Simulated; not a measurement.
# C2SiF8, BLYP: a self-consistent calculation at fixed positions

Program: an electronic-structure code (development build), plane waves with its own PAW datasets. The system is an isolated atom, molecule or cluster in a periodic box.

## Input

Lengths are in Å, energies in eV and positions fractional. Keys for the starting density, mixing and convergence are left out.

```yaml
crystal:
  lattice:
    - [15.316159, 0.0, 0.0]
    - [0.0, 14.975453, 0.0]
    - [0.0, 0.0, 16.295455]
  atoms:
    - { symbol: C, position: [0.569601275, 0.471169702, 0.519506361] }
    - { symbol: Si, position: [0.461261382, 0.50477078, 0.463284961] }
    - { symbol: C, position: [0.545831963, 0.458117117, 0.602125806] }
    - { symbol: F, position: [0.621570677, 0.529162769, 0.508845427] }
    - { symbol: F, position: [0.586402856, 0.38703894, 0.489123995] }
    - { symbol: F, position: [0.378429323, 0.434388185, 0.486759546] }
    - { symbol: F, position: [0.439450698, 0.61296106, 0.474420199] }
    - { symbol: F, position: [0.482033897, 0.487380364, 0.355687127] }
    - { symbol: F, position: [0.617938071, 0.443779711, 0.644312873] }
    - { symbol: F, position: [0.515616279, 0.53594743, 0.63800383] }
    - { symbol: F, position: [0.490487973, 0.397862314, 0.612488453] }
kpoints:
  mp_grid: { grid: [1, 1, 1], shift: [0.0, 0.0, 0.0] }
magnetization:
  spin_polarized: false
scf:
  occupations: { method: fixed }
  lower_state_search: "off"
hamiltonian:
  pseudopotentials: { kind: paw }
  xc: blyp
basis:
  ecutwfc: 420
```

## Result

- Free energy: -7627.0826 eV per cell, -693.3711 eV per atom (its zero depends on the PAW datasets)
- Valence electrons: 68
- k-points at the start of the run: 1
- Spin: not polarised

Electrons near each atom are the smooth valence density's integral over a sphere (radii in Å: C 1.06, Si 1.40, F 0.96). The spheres may overlap, only waves up to 11 Å⁻¹ are summed, and the values aren't ionic charges.

| Atom | Electrons |
|---|---|
| C 1 | 6.09 |
| Si 2 | 5.26 |
| C 3 | 6.35 |
| F 4 | 7.05 |
| F 5 | 6.82 |
| F 6 | 6.71 |
| F 7 | 6.72 |
| F 8 | 6.66 |
| F 9 | 6.90 |
| F 10 | 6.83 |
| F 11 | 6.97 |

Long-wave Fourier components of the smooth valence density, as its integral over the cell times exp(-iG·r), in electrons:

| h k l | d, Å | Re | Im |
|---|---|---|---|
| 0 0 1 | 16.296 | -56.5 | 9.88 |
| 1 0 0 | 15.316 | -59.1 | 6.94 |
| 0 1 0 | 14.976 | -60.6 | -8.66 |
| 1 0 1 | 11.160 | 42.2 | -13.5 |
| 1 0 -1 | 11.160 | 55.0 | 3.35 |
| 0 1 1 | 11.026 | 53.7 | -1.93 |
| 0 1 -1 | 11.026 | 46.2 | 15.6 |
| 1 1 0 | 10.708 | 55.5 | 0.38 |
| 1 -1 0 | 10.708 | 49.6 | -13.7 |
| 1 1 1 | 8.949 | -42.4 | 7.68 |
| 1 1 -1 | 8.949 | -48.0 | -8.88 |
| 1 -1 1 | 8.949 | -31.3 | 16.9 |
| 1 -1 -1 | 8.949 | -49.7 | 3.95 |
| 0 0 2 | 8.148 | 30.4 | -12.7 |

This state isn't known to be the ground state.
